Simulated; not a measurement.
# SiTe2, r2SCAN: a self-consistent calculation at fixed positions

Program: an electronic-structure code (development build), plane waves with its own PAW datasets. The cell is a slab in vacuum. It was generated, and needn't be a real material.

## Input

Lengths are in Å, energies in eV and positions fractional. Keys for the starting density, mixing and convergence are left out.

```yaml
crystal:
  lattice:
    - [4.391408, 0.0, 0.0]
    - [-0.089675, 6.769788, 0.0]
    - [0.0, 0.0, 19.90502555]
  atoms:
    - { symbol: Si, position: [0.74538, 0.985641, 0.50866752] }
    - { symbol: Te, position: [0.195619, 0.25844, 0.57297216] }
    - { symbol: Te, position: [0.218445, 0.747644, 0.42702784] }
kpoints:
  mp_grid: { grid: [4, 3, 1], shift: [0.0, 0.5, 0.0] }
magnetization:
  spin_polarized: false
scf:
  occupations: { method: fermi_dirac, width: 0.0309 }
  lower_state_search: "off"
hamiltonian:
  pseudopotentials: { kind: paw }
  xc: r2scan
efield:
  axis: 3
  dipole_correction: true
  amplitude: -0.183
basis:
  ecutwfc: 500
```

## Result

- Free energy: -14624.6557 eV per cell, -4874.8852 eV per atom (its zero depends on the PAW datasets)
- Energy extrapolated to zero smearing: -14624.6428 eV per cell
- Valence electrons: 36
- k-points at the start of the run: 7
- Spin: not polarised

Electrons near each atom are the smooth valence density's integral over a sphere (radii in Å: Si 1.40, Te 1.40). The spheres may overlap, only waves up to 11 Å⁻¹ are summed, and the values aren't ionic charges.

| Atom | Electrons |
|---|---|
| Si 1 | 2.50 |
| Te 2 | 13.87 |
| Te 3 | 13.84 |

Long-wave Fourier components of the smooth valence density, as its integral over the cell times exp(-iG·r), in electrons:

| h k l | d, Å | Re | Im |
|---|---|---|---|
| 0 0 1 | 19.905 | -32.1 | 0.25 |
| 0 0 2 | 9.953 | 21.8 | -0.42 |
| 0 1 0 | 6.770 | 2.01 | 0.22 |
| 0 0 3 | 6.635 | -8.37 | 0.48 |
| 0 1 1 | 6.409 | 10.3 | -0.32 |
| 0 1 -1 | 6.409 | -14.3 | -0.15 |
| 0 1 2 | 5.598 | -19.3 | 0.37 |
| 0 1 -2 | 5.598 | 23.2 | 0.12 |
| 0 0 4 | 4.976 | -4.29 | -0.48 |
| 0 1 3 | 4.739 | 22.7 | -0.34 |
| 0 1 -3 | 4.739 | -26.5 | -0.14 |
| 1 0 0 | 4.391 | 6.44 | -21.4 |
| 1 0 1 | 4.288 | -6.00 | 19.6 |
| 1 0 -1 | 4.288 | -5.41 | 18.1 |

This state isn't known to be the ground state.
